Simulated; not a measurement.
# Ca3Sn9, PBE: a self-consistent calculation at fixed positions

Program: an electronic-structure code (development build), plane waves with its own PAW datasets. The cell is a slab in vacuum. It was generated, and needn't be a real material.

## Input

Lengths are in Å, energies in eV and positions fractional. Keys for the starting density, mixing and convergence are left out.

```yaml
crystal:
  lattice:
    - [4.579149, 0.0, 0.0]
    - [-0.145394, 4.596114, 0.0]
    - [0.0, 0.0, 25.560956]
  atoms:
    - { symbol: Ca, position: [0.033781, 0.997443, 0.037639] }
    - { symbol: Ca, position: [0.99376, 0.018568, 0.22523] }
    - { symbol: Ca, position: [0.043198, 0.063719, 0.410184] }
    - { symbol: Sn, position: [0.969295, 0.496854, 0.137201] }
    - { symbol: Sn, position: [0.092007, 0.501142, 0.314603] }
    - { symbol: Sn, position: [0.114024, 0.531606, 0.511339] }
    - { symbol: Sn, position: [0.529958, 0.975287, 0.129417] }
    - { symbol: Sn, position: [0.537687, 0.004876, 0.326691] }
    - { symbol: Sn, position: [0.52133, 0.127845, 0.495537] }
    - { symbol: Sn, position: [0.499622, 0.508422, 0.037588] }
    - { symbol: Sn, position: [0.516182, 0.479499, 0.233903] }
    - { symbol: Sn, position: [0.519694, 0.530194, 0.423344] }
kpoints:
  mp_grid: { grid: [4, 4, 1], shift: [0.5, 0.0, 0.0] }
magnetization:
  spin_polarized: false
scf:
  occupations: { method: fermi_dirac }
  lower_state_search: "off"
hamiltonian:
  pseudopotentials: { kind: paw }
  xc: pbe
basis:
  ecutwfc: 420
```

## Result

- Free energy: -59669.9147 eV per cell, -4972.4929 eV per atom (its zero depends on the PAW datasets)
- Energy extrapolated to zero smearing: -59669.8041 eV per cell
- Valence electrons: 156
- k-points at the start of the run: 8
- Spin: not polarised

Electrons near each atom are the smooth valence density's integral over a sphere (radii in Å: Ca 1.40, Sn 1.40). The spheres may overlap, only waves up to 11 Å⁻¹ are summed, and the values aren't ionic charges.

| Atom | Electrons |
|---|---|
| Ca 1 | 8.45 |
| Ca 2 | 8.55 |
| Ca 3 | 8.58 |
| Sn 4 | 12.22 |
| Sn 5 | 12.28 |
| Sn 6 | 12.22 |
| Sn 7 | 12.23 |
| Sn 8 | 12.24 |
| Sn 9 | 12.38 |
| Sn 10 | 12.22 |
| Sn 11 | 12.29 |
| Sn 12 | 12.38 |

Long-wave Fourier components of the smooth valence density, as its integral over the cell times exp(-iG·r), in electrons:

| h k l | d, Å | Re | Im |
|---|---|---|---|
| 0 0 1 | 25.561 | -15.7 | -85.9 |
| 0 0 2 | 12.780 | 17.0 | -3.57 |
| 0 0 3 | 8.520 | -13.2 | -23.2 |
| 0 0 4 | 6.390 | 15.7 | -9.70 |
| 0 0 5 | 5.112 | -16.6 | -8.13 |
| 0 1 0 | 4.596 | -13.8 | -6.88 |
| 1 0 0 | 4.577 | -14.5 | -5.71 |
| 0 1 1 | 4.524 | 0.56 | 12.9 |
| 0 1 -1 | 4.524 | 5.03 | 2.57 |
| 1 0 1 | 4.505 | 4.32 | 15.2 |
| 1 0 -1 | 4.505 | 2.41 | 1.78 |
| 0 1 2 | 4.325 | -0.31 | -0.99 |
| 0 1 -2 | 4.325 | -6.37 | -4.47 |
| 1 0 2 | 4.309 | -1.32 | -10.4 |

This state isn't known to be the ground state.
